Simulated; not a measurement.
# P4Cu4Hf4, a composed functional: a self-consistent calculation at fixed positions

Program: an electronic-structure code (development build), plane waves with its own PAW datasets. The cell is strained, with displaced atoms. It was generated, and needn't be a real material.

## Input

Lengths are in Å, energies in eV and positions fractional. Keys for the starting density, mixing and convergence are left out.

```yaml
crystal:
  lattice:
    - [5.706442, 3.304363, 0.005875]
    - [-3.825465, 6.645393, -0.012837]
    - [1.906822, 3.307266, 6.181409]
  atoms:
    - { symbol: P, position: [0.048663, 0.21627, 0.292542] }
    - { symbol: P, position: [0.071636, 0.697452, 0.200628] }
    - { symbol: P, position: [0.636787, 0.977743, 0.196406] }
    - { symbol: P, position: [0.522469, 0.491175, 0.215424] }
    - { symbol: Cu, position: [0.390523, 0.840004, 0.634613] }
    - { symbol: Cu, position: [0.36726, 0.32184, 0.68771] }
    - { symbol: Cu, position: [0.835142, 0.116399, 0.624552] }
    - { symbol: Cu, position: [0.852417, 0.644077, 0.667087] }
    - { symbol: Hf, position: [0.003219, 0.021361, 0.012499] }
    - { symbol: Hf, position: [0.96595, 0.496101, 0.014853] }
    - { symbol: Hf, position: [0.547588, 0.757501, 0.952964] }
    - { symbol: Hf, position: [0.550723, 0.283144, 0.959619] }
kpoints:
  mp_grid: { grid: [3, 3, 3], shift: [0.0, 0.0, 0.5] }
magnetization:
  spin_polarized: false
scf:
  occupations: { method: fermi_dirac }
  lower_state_search: "off"
hamiltonian:
  pseudopotentials: { kind: paw }
  xc: { exchange: rpbe, correlation: lyp }
basis:
  ecutwfc: 420
```

## Result

- Free energy: -92449.0181 eV per cell, -7704.0848 eV per atom (its zero depends on the PAW datasets)
- Energy extrapolated to zero smearing: -92448.9241 eV per cell
- Valence electrons: 200
- k-points at the start of the run: 14
- Spin: not polarised

Electrons near each atom are the smooth valence density's integral over a sphere (radii in Å: P 1.39, Cu 1.40, Hf 1.40). The spheres may overlap, only waves up to 11 Å⁻¹ are summed, and the values aren't ionic charges.

| Atom | Electrons |
|---|---|
| P 1 | 4.57 |
| P 2 | 4.47 |
| P 3 | 4.89 |
| P 4 | 4.68 |
| Cu 5 | 18.10 |
| Cu 6 | 18.19 |
| Cu 7 | 18.52 |
| Cu 8 | 18.30 |
| Hf 9 | 24.10 |
| Hf 10 | 23.77 |
| Hf 11 | 23.94 |
| Hf 12 | 23.71 |

Long-wave Fourier components of the smooth valence density, as its integral over the cell times exp(-iG·r), in electrons:

| h k l | d, Å | Re | Im |
|---|---|---|---|
| 0 1 0 | 7.331 | -0.45 | -1.92 |
| 0 0 1 | 6.182 | 53.3 | 50.5 |
| 1 0 1 | 5.823 | -1.76 | -8.80 |
| 1 0 0 | 5.814 | -3.38 | 24.0 |
| 0 1 1 | 5.605 | -12.4 | -3.65 |
| 1 1 1 | 4.906 | -0.80 | -13.2 |
| 1 -1 0 | 4.891 | 5.42 | 1.49 |
| 1 1 0 | 4.280 | -0.25 | -4.47 |
| 1 -1 1 | 4.277 | 11.0 | -3.38 |
| 0 1 -1 | 4.162 | -8.95 | -3.17 |
| 0 2 0 | 3.665 | -16.8 | -0.69 |
| 0 2 1 | 3.658 | 10.3 | -20.5 |
| 1 1 2 | 3.517 | 18.1 | -14.9 |
| 1 -1 -1 | 3.507 | 2.62 | -12.0 |

This state isn't known to be the ground state.
